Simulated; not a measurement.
# F6HK2Na, a composed functional: a self-consistent calculation at fixed positions

Program: an electronic-structure code (development build), plane waves with its own PAW datasets. The cell is a slab in vacuum. It was generated, and needn't be a real material.

## Input

Lengths are in Å, energies in eV and positions fractional. Keys for the starting density, mixing and convergence are left out.

```yaml
crystal:
  lattice:
    - [5.599146, 0.0, 0.0]
    - [2.607566, -4.802517, 0.0]
    - [0.0, 0.0, 17.041923]
  atoms:
    - { symbol: F, position: [0.638315, 0.13052, 0.092714] }
    - { symbol: F, position: [0.905124, 0.522458, 0.232997] }
    - { symbol: H, position: [0.973765, 0.967288, 0.034763] }
    - { symbol: K, position: [0.92224, 0.020872, 0.231509] }
    - { symbol: K, position: [0.61263, 0.648921, 0.093086] }
    - { symbol: F, position: [0.119891, 0.134489, 0.089416] }
    - { symbol: F, position: [0.104069, 0.696994, 0.094306] }
    - { symbol: F, position: [0.445249, 0.526924, 0.232305] }
    - { symbol: F, position: [0.470303, 0.968383, 0.234856] }
    - { symbol: Na, position: [0.272402, 0.328467, 0.165138] }
kpoints:
  mp_grid: { grid: [4, 4, 1], shift: [0.5, 0.0, 0.0] }
magnetization:
  spin_polarized: false
scf:
  occupations: { method: fermi_dirac }
  lower_state_search: "off"
hamiltonian:
  pseudopotentials: { kind: paw }
  xc: { exchange: rpw86, correlation: none }
basis:
  ecutwfc: 420
```

## Result

- Free energy: -9410.3820 eV per cell, -941.0382 eV per atom (its zero depends on the PAW datasets)
- Energy extrapolated to zero smearing: -9410.1767 eV per cell
- Valence electrons: 70
- k-points at the start of the run: 8
- Spin: not polarised

Electrons near each atom are the smooth valence density's integral over a sphere (radii in Å: F 0.96, H 0.66, K 1.40, Na 1.40). The spheres may overlap, only waves up to 11 Å⁻¹ are summed, and the values aren't ionic charges.

| Atom | Electrons |
|---|---|
| F 1 | 6.56 |
| F 2 | 6.50 |
| H 3 | 0.33 |
| K 4 | 7.82 |
| K 5 | 7.83 |
| F 6 | 6.56 |
| F 7 | 6.56 |
| F 8 | 6.49 |
| F 9 | 6.48 |
| Na 10 | 8.85 |

Long-wave Fourier components of the smooth valence density, as its integral over the cell times exp(-iG·r), in electrons:

| h k l | d, Å | Re | Im |
|---|---|---|---|
| 0 0 1 | 17.042 | 33.4 | -53.7 |
| 0 0 2 | 8.521 | -19.9 | -40.3 |
| 0 0 3 | 5.681 | -20.6 | -1.83 |
| 1 0 0 | 4.921 | -1.07 | -3.06 |
| 0 1 0 | 4.803 | -0.20 | -2.31 |
| 1 1 0 | 4.753 | -2.61 | 2.35 |
| 1 0 1 | 4.728 | -2.01 | -0.94 |
| 1 0 -1 | 4.728 | 2.99 | -4.23 |
| 0 1 1 | 4.622 | -1.23 | -0.17 |
| 0 1 -1 | 4.622 | 3.14 | -3.00 |
| 1 1 1 | 4.578 | 1.38 | 4.91 |
| 1 1 -1 | 4.578 | -2.56 | -1.33 |
| 1 0 2 | 4.261 | -2.28 | 0.85 |
| 1 0 -2 | 4.261 | 7.30 | 0.50 |

This state isn't known to be the ground state.
